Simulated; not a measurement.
# Nd4Cu4O4S4, PBE: a self-consistent calculation at fixed positions

Program: an electronic-structure code (development build), plane waves with its own PAW datasets. The cell is a slab in vacuum. It was generated, and needn't be a real material.

## Input

Lengths are in Å, energies in eV and positions fractional. Keys for the starting density, mixing and convergence are left out.

```yaml
crystal:
  lattice:
    - [3.923253, 0.0, 0.0]
    - [0.099666, -8.566305, 0.0]
    - [0.0, 0.0, 19.181349]
  atoms:
    - { symbol: Nd, position: [0.227541, 0.158645, 0.155671] }
    - { symbol: Nd, position: [0.247636, 0.158012, 0.368246] }
    - { symbol: Nd, position: [0.724378, 0.859762, 0.049365] }
    - { symbol: Nd, position: [0.712804, 0.873674, 0.253691] }
    - { symbol: Cu, position: [0.256231, 0.513665, 0.054287] }
    - { symbol: Cu, position: [0.191884, 0.521413, 0.263813] }
    - { symbol: Cu, position: [0.757532, 0.491132, 0.157035] }
    - { symbol: Cu, position: [0.7018, 0.499664, 0.366428] }
    - { symbol: O, position: [0.234446, 0.012598, 0.044692] }
    - { symbol: O, position: [0.250285, 0.016092, 0.259707] }
    - { symbol: O, position: [0.775341, 0.022616, 0.151426] }
    - { symbol: O, position: [0.702591, 0.026398, 0.368206] }
    - { symbol: S, position: [0.263326, 0.673228, 0.15985] }
    - { symbol: S, position: [0.214034, 0.669039, 0.353643] }
    - { symbol: S, position: [0.744686, 0.319977, 0.057426] }
    - { symbol: S, position: [0.769858, 0.360858, 0.252946] }
kpoints:
  mp_grid: { grid: [5, 2, 1], shift: [0.0, 0.0, 0.0] }
magnetization:
  spin_polarized: false
scf:
  occupations: { method: fermi_dirac }
  lower_state_search: "off"
hamiltonian:
  pseudopotentials: { kind: paw }
  xc: pbe
basis:
  ecutwfc: 420
```

## Result

- Free energy: -61711.3115 eV per cell, -3856.9570 eV per atom (its zero depends on the PAW datasets)
- Energy extrapolated to zero smearing: -61710.0845 eV per cell
- Valence electrons: 180
- k-points at the start of the run: 6
- Spin: not polarised

Electrons near each atom are the smooth valence density's integral over a sphere (radii in Å: Nd 1.40, Cu 1.40, O 0.95, S 1.32). The spheres may overlap, only waves up to 11 Å⁻¹ are summed, and the values aren't ionic charges.

| Atom | Electrons |
|---|---|
| Nd 1 | 11.60 |
| Nd 2 | 11.60 |
| Nd 3 | 11.50 |
| Nd 4 | 11.56 |
| Cu 5 | 18.24 |
| Cu 6 | 18.94 |
| Cu 7 | 18.74 |
| Cu 8 | 18.31 |
| O 9 | 5.57 |
| O 10 | 5.69 |
| O 11 | 5.70 |
| O 12 | 5.62 |
| S 13 | 5.38 |
| S 14 | 5.37 |
| S 15 | 5.23 |
| S 16 | 5.53 |

Long-wave Fourier components of the smooth valence density, as the integral over the cell of the density times exp(-iG·r), in electrons:

| h k l | d, Å | Re | Im |
|---|---|---|---|
| 0 0 1 | 19.181 | 34.9 | -129 |
| 0 0 2 | 9.591 | -29.8 | -18.3 |
| 0 1 0 | 8.566 | -30.5 | -1.86 |
| 0 1 1 | 7.822 | -6.55 | 28.6 |
| 0 1 -1 | 7.822 | -1.62 | -18.1 |
| 0 0 3 | 6.394 | 22.6 | -24.6 |
| 0 1 2 | 6.389 | 9.51 | 2.87 |
| 0 1 -2 | 6.389 | 5.57 | -1.72 |
| 0 1 3 | 5.124 | -11.8 | 11.0 |
| 0 1 -3 | 5.124 | 3.41 | 1.22 |
| 0 0 4 | 4.795 | -16.5 | -26.4 |
| 0 2 0 | 4.283 | 68.4 | -8.66 |
| 0 1 4 | 4.184 | 15.8 | 24.1 |
| 0 1 -4 | 4.184 | -2.41 | 9.18 |

This state isn't known to be the ground state. Spin polarisation was switched off, and a magnetic state may lie much lower.
